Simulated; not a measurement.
# Pt4Zr4Ge4, r2SCAN with spin-orbit coupling: a self-consistent calculation at fixed positions

Program: an electronic-structure code (development build), plane waves with its own PAW datasets. The cell matches entry 8103046 of the Crystallography Open Database, at 0.994 times its volume per atom.

## Input

Lengths are in Å, energies in eV and positions fractional. Keys for the starting density, mixing and convergence are left out.

```yaml
crystal:
  lattice:
    - [6.64481, 0.0, 0.0]
    - [0.0, 3.967265, 0.0]
    - [0.0, 0.0, 7.649501]
  atoms:
    - { symbol: Pt, position: [0.14473, 0.25, 0.06331] }
    - { symbol: Pt, position: [0.35527, 0.75, 0.56331] }
    - { symbol: Pt, position: [0.64473, 0.25, 0.43669] }
    - { symbol: Pt, position: [0.85527, 0.75, 0.93669] }
    - { symbol: Zr, position: [0.02709, 0.25, 0.68275] }
    - { symbol: Zr, position: [0.47291, 0.75, 0.18275] }
    - { symbol: Zr, position: [0.52709, 0.25, 0.81725] }
    - { symbol: Zr, position: [0.97291, 0.75, 0.31725] }
    - { symbol: Ge, position: [0.25502, 0.25, 0.3786] }
    - { symbol: Ge, position: [0.24498, 0.75, 0.8786] }
    - { symbol: Ge, position: [0.75502, 0.25, 0.1214] }
    - { symbol: Ge, position: [0.74498, 0.75, 0.6214] }
kpoints:
  mp_grid: { grid: [3, 5, 3], shift: [0.0, 0.0, 0.5] }
magnetization:
  noncollinear: true
  spin_orbit: true
scf:
  occupations: { method: fermi_dirac }
hamiltonian:
  pseudopotentials: { kind: paw_fr }
  xc: r2scan
basis:
  ecutwfc: 500
```

## Result

- Free energy: -84021.0251 eV per cell, -7001.7521 eV per atom (its zero depends on the PAW datasets)
- Energy extrapolated to zero smearing: -84020.9873 eV per cell
- Valence electrons: 176
- k-points at the start of the run: 12
- Spin: spinor wavefunctions, with every site's spin moment under 0.01 μB

Electrons near each atom are the smooth valence density's integral over a sphere (radii in Å: Pt 1.40, Zr 1.40, Ge 1.40). The spheres may overlap, only waves up to 11 Å⁻¹ are summed, and the values aren't ionic charges.

| Atom | Electrons |
|---|---|
| Pt 1 | 17.27 |
| Pt 2 | 17.27 |
| Pt 3 | 17.27 |
| Pt 4 | 17.27 |
| Zr 5 | 10.00 |
| Zr 6 | 10.00 |
| Zr 7 | 10.00 |
| Zr 8 | 10.00 |
| Ge 9 | 13.51 |
| Ge 10 | 13.51 |
| Ge 11 | 13.51 |
| Ge 12 | 13.51 |

Long-wave Fourier components of the smooth valence density, as its integral over the cell times exp(-iG·r), in electrons:

| h k l | d, Å | Re | Im |
|---|---|---|---|
| 1 0 1 | 5.016 | 20.1 | 0.00 |
| 1 0 -1 | 5.016 | 20.1 | 0.00 |
| 0 0 2 | 3.825 | 18.7 | 0.00 |
| 0 1 1 | 3.522 | -23.0 | 0.00 |
| 0 1 -1 | 3.522 | 23.0 | 0.00 |
| 2 0 0 | 3.322 | -27.8 | 0.00 |
| 1 0 2 | 3.315 | 10.8 | 0.00 |
| 1 0 -2 | 3.315 | -10.8 | 0.00 |
| 1 1 1 | 3.112 | -2.44 | 0.00 |
| 1 1 -1 | 3.112 | -2.44 | 0.00 |
| 1 -1 1 | 3.112 | 2.44 | 0.00 |
| 1 -1 -1 | 3.112 | 2.44 | 0.00 |
| 2 0 1 | 3.047 | -7.64 | 0.00 |
| 2 0 -1 | 3.047 | 7.64 | 0.00 |

This state isn't known to be the ground state.
